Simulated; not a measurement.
# Pr4Se6, PBE +U: a self-consistent calculation at fixed positions

Program: an electronic-structure code (development build), plane waves with its own PAW datasets. The cell is a known structure type with other elements put in, at an estimated volume. It was generated, and needn't be a real material.

## Input

Lengths are in Å, energies in eV and positions fractional. Keys for the starting density, mixing and convergence are left out.

```yaml
crystal:
  lattice:
    - [0.0, 7.978682, 3.188572]
    - [5.478057, 0.0, 3.188572]
    - [5.478057, 0.0, -3.188572]
  atoms:
    - { symbol: Pr, position: [0.108, 0.125, 0.233] }
    - { symbol: Pr, position: [0.892, 0.875, 0.767] }
    - { symbol: Pr, position: [0.608, 0.017, 0.125] }
    - { symbol: Pr, position: [0.392, 0.483, 0.375] }
    - { symbol: Se, position: [0.0, 0.52, 0.48] }
    - { symbol: Se, position: [0.5, 0.77, 0.73] }
    - { symbol: Se, position: [0.24, 0.567, 0.807] }
    - { symbol: Se, position: [0.76, 0.433, 0.193] }
    - { symbol: Se, position: [0.74, 0.443, 0.683] }
    - { symbol: Se, position: [0.26, 0.057, 0.817] }
kpoints:
  mp_grid: { grid: [3, 4, 4], shift: [0.5, 0.5, 0.5] }
magnetization:
  spin_polarized: false
scf:
  occupations: { method: fermi_dirac }
hamiltonian:
  pseudopotentials: { kind: paw }
  xc: pbe
  hubbard:
    projectors: all-electron-ortho-atomic
    sites: [{ species: Pr, l: f, u_eff: 7.12 }]
basis:
  ecutwfc: 420
```

## Result

- Free energy: -60550.6242 eV per cell, -6055.0624 eV per atom (its zero depends on the PAW datasets)
- Energy extrapolated to zero smearing: -60550.4706 eV per cell
- Valence electrons: 148
- k-points at the start of the run: 16
- Spin: not polarised

Electrons near each atom are the smooth valence density's integral over a sphere (radii in Å: Pr 1.40, Se 1.40). The spheres may overlap, only waves up to 11 Å⁻¹ are summed, and the values aren't ionic charges.

| Atom | Electrons |
|---|---|
| Pr 1 | 10.24 |
| Pr 2 | 10.24 |
| Pr 3 | 10.24 |
| Pr 4 | 10.24 |
| Se 5 | 14.84 |
| Se 6 | 14.84 |
| Se 7 | 14.95 |
| Se 8 | 14.95 |
| Se 9 | 14.95 |
| Se 10 | 14.95 |

Eigenvalues of the Hubbard occupation matrices (for one spin):

- Pr 1 4f: 0.00 0.00 0.00 0.01 0.01 0.01 0.99
- Pr 2 4f: 0.00 0.00 0.00 0.01 0.01 0.01 0.99
- Pr 3 4f: 0.00 0.00 0.00 0.01 0.01 0.01 0.99
- Pr 4 4f: 0.00 0.00 0.00 0.01 0.01 0.01 0.99

Long-wave Fourier components of the smooth valence density, as the integral over the cell of the density times exp(-iG·r), in electrons:

| h k l | d, Å | Re | Im |
|---|---|---|---|
| 0 0 1 | 5.210 | -3.78 | 24.1 |
| 0 1 0 | 5.210 | -24.1 | 3.78 |
| 1 0 -1 | 5.210 | -24.1 | 3.77 |
| 1 1 0 | 5.210 | -3.77 | -24.1 |
| 1 -1 -1 | 4.516 | 7.58 | 0.00 |
| 1 1 1 | 4.516 | 7.58 | 0.00 |
| 2 0 0 | 3.989 | -18.6 | 0.00 |
| 1 0 1 | 3.827 | 5.19 | -11.0 |
| 1 -1 0 | 3.827 | -11.0 | -5.19 |
| 2 0 -1 | 3.827 | -11.0 | 5.19 |
| 2 1 0 | 3.827 | 5.19 | 11.0 |
| 2 1 1 | 3.225 | -22.5 | 0.00 |
| 2 -1 -1 | 3.225 | 22.5 | 0.00 |
| 0 1 2 | 3.108 | -9.96 | -3.16 |

This state isn't known to be the ground state. Spin polarisation was switched off, and a magnetic state may lie much lower.
